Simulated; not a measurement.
# Ta2O6Ag2, PBE: a self-consistent calculation at fixed positions

Program: an electronic-structure code (development build), plane waves with its own PAW datasets. The cell matches entry 8103400 of the Crystallography Open Database, at 0.972 times its volume per atom.

## Input

Lengths are in Å, energies in eV and positions fractional. Keys for the starting density, mixing and convergence are left out.

```yaml
crystal:
  lattice:
    - [5.476002, 0.0, 0.0]
    - [-2.738001, 4.742362, 0.0]
    - [0.0, -3.161571, 4.528883]
  atoms:
    - { symbol: Ta, position: [0.0, 0.0, 0.0] }
    - { symbol: Ta, position: [0.5, 0.0, 0.5] }
    - { symbol: O, position: [0.8108, 0.5117, 0.753] }
    - { symbol: O, position: [0.2413, 0.0521, 0.753] }
    - { symbol: O, position: [0.7009, 0.9422, 0.753] }
    - { symbol: O, position: [0.7413, 0.9422, 0.253] }
    - { symbol: O, position: [0.2009, 0.5117, 0.253] }
    - { symbol: O, position: [0.3108, 0.0521, 0.253] }
    - { symbol: Ag, position: [0.2492, 0.4984, 0.7476] }
    - { symbol: Ag, position: [0.7492, 0.4984, 0.2476] }
kpoints:
  mp_grid: { grid: [4, 5, 4], shift: [0.5, 0.5, 0.5] }
magnetization:
  spin_polarized: false
scf:
  occupations: { method: fermi_dirac }
  lower_state_search: "off"
hamiltonian:
  pseudopotentials: { kind: paw }
  xc: pbe
basis:
  ecutwfc: 420
```

## Result

- Free energy: -38454.7963 eV per cell, -3845.4796 eV per atom (its zero depends on the PAW datasets)
- Energy extrapolated to zero smearing: -38454.7963 eV per cell
- Valence electrons: 100
- k-points at the start of the run: 40
- Spin: not polarised

Electrons near each atom are the smooth valence density's integral over a sphere (radii in Å: Ta 1.40, O 0.95, Ag 1.40). The spheres may overlap, only waves up to 11 Å⁻¹ are summed, and the values aren't ionic charges.

| Atom | Electrons |
|---|---|
| Ta 1 | 12.04 |
| Ta 2 | 12.04 |
| O 3 | 5.80 |
| O 4 | 5.80 |
| O 5 | 5.80 |
| O 6 | 5.80 |
| O 7 | 5.80 |
| O 8 | 5.80 |
| Ag 9 | 17.89 |
| Ag 10 | 17.89 |

Long-wave Fourier components of the smooth valence density, as its integral over the cell times exp(-iG·r), in electrons:

| h k l | d, Å | Re | Im |
|---|---|---|---|
| 0 1 0 | 3.889 | -4.10 | 0.82 |
| 1 0 -1 | 3.889 | -4.10 | -0.82 |
| 1 -1 1 | 3.889 | -4.10 | 0.82 |
| 0 1 -2 | 2.761 | 27.9 | -1.73 |
| 1 0 1 | 2.761 | 27.9 | 1.73 |
| 1 -1 -1 | 2.761 | 27.9 | -1.73 |
| 1 1 -1 | 2.738 | 25.9 | 0.00 |
| 1 -2 1 | 2.738 | 25.9 | 0.00 |
| 2 -1 0 | 2.738 | 25.9 | 0.00 |
| 1 1 0 | 2.343 | -9.62 | 0.19 |
| 1 -2 0 | 2.343 | 9.62 | 0.19 |
| 1 1 -2 | 2.343 | 9.62 | 0.19 |
| 1 -2 2 | 2.343 | -9.62 | 0.19 |
| 2 -1 1 | 2.343 | 9.62 | -0.19 |

This state isn't known to be the ground state.
